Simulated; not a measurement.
# I6B2, RPBE with spin-orbit coupling: a self-consistent calculation at fixed positions

Program: an electronic-structure code (development build), plane waves with its own PAW datasets. The cell matches entry 4331445 of the Crystallography Open Database, at 1.013 times its volume per atom.

## Input

Lengths are in Å, energies in eV and positions fractional. Keys for the starting density, mixing and convergence are left out.

```yaml
crystal:
  lattice:
    - [7.03095403, 0.0, 0.0]
    - [-3.51547702, 6.08898699, 0.0]
    - [0.0, 0.0, 7.49298815]
  atoms:
    - { symbol: I, position: [0.03, 0.37, 0.25] }
    - { symbol: I, position: [0.66, 0.03, 0.75] }
    - { symbol: I, position: [0.63, 0.66, 0.25] }
    - { symbol: I, position: [0.97, 0.63, 0.75] }
    - { symbol: I, position: [0.34, 0.97, 0.25] }
    - { symbol: I, position: [0.37, 0.34, 0.75] }
    - { symbol: B, position: [0.3333, 0.6667, 0.25] }
    - { symbol: B, position: [0.6666, 0.3333, 0.75] }
kpoints:
  mp_grid: { grid: [3, 3, 3], shift: [0.0, 0.0, 0.5] }
magnetization:
  noncollinear: true
  spin_orbit: true
scf:
  occupations: { method: fermi_dirac, width: 0.0217 }
hamiltonian:
  pseudopotentials: { kind: paw_fr }
  xc: rpbe
basis:
  ecutwfc: 420
```

## Result

- Free energy: -45465.0572 eV per cell, -5683.1321 eV per atom (its zero depends on the PAW datasets)
- Energy extrapolated to zero smearing: -45465.0572 eV per cell
- Valence electrons: 108
- k-points at the start of the run: 10
- Spin: spinor wavefunctions, with every site's spin moment under 0.01 μB

Electrons near each atom are the smooth valence density's integral over a sphere (radii in Å: I 1.40, B 1.15). The spheres may overlap, only waves up to 11 Å⁻¹ are summed, and the values aren't ionic charges.

| Atom | Electrons |
|---|---|
| I 1 | 15.18 |
| I 2 | 15.18 |
| I 3 | 15.18 |
| I 4 | 15.18 |
| I 5 | 15.18 |
| I 6 | 15.18 |
| B 7 | 2.87 |
| B 8 | 2.87 |

Long-wave Fourier components of the smooth valence density, as its integral over the cell times exp(-iG·r), in electrons:

| h k l | d, Å | Re | Im |
|---|---|---|---|
| 0 1 0 | 6.089 | -9.36 | 0.00 |
| 1 -1 0 | 6.089 | -9.36 | 0.00 |
| 1 0 0 | 6.089 | -9.36 | 0.00 |
| 0 1 1 | 4.726 | 11.8 | 0.00 |
| 0 1 -1 | 4.726 | -11.8 | 0.00 |
| 1 -1 1 | 4.726 | 11.8 | 0.00 |
| 1 -1 -1 | 4.726 | -11.8 | 0.00 |
| 1 0 1 | 4.726 | -11.8 | 0.00 |
| 1 0 -1 | 4.726 | 11.8 | 0.00 |
| 0 0 2 | 3.747 | -74.8 | 0.00 |
| 1 -2 0 | 3.515 | -29.4 | 0.00 |
| 1 1 0 | 3.515 | -29.4 | 0.00 |
| 2 -1 0 | 3.515 | -29.4 | 0.00 |
| 0 1 2 | 3.191 | 6.51 | 0.00 |

This state isn't known to be the ground state.
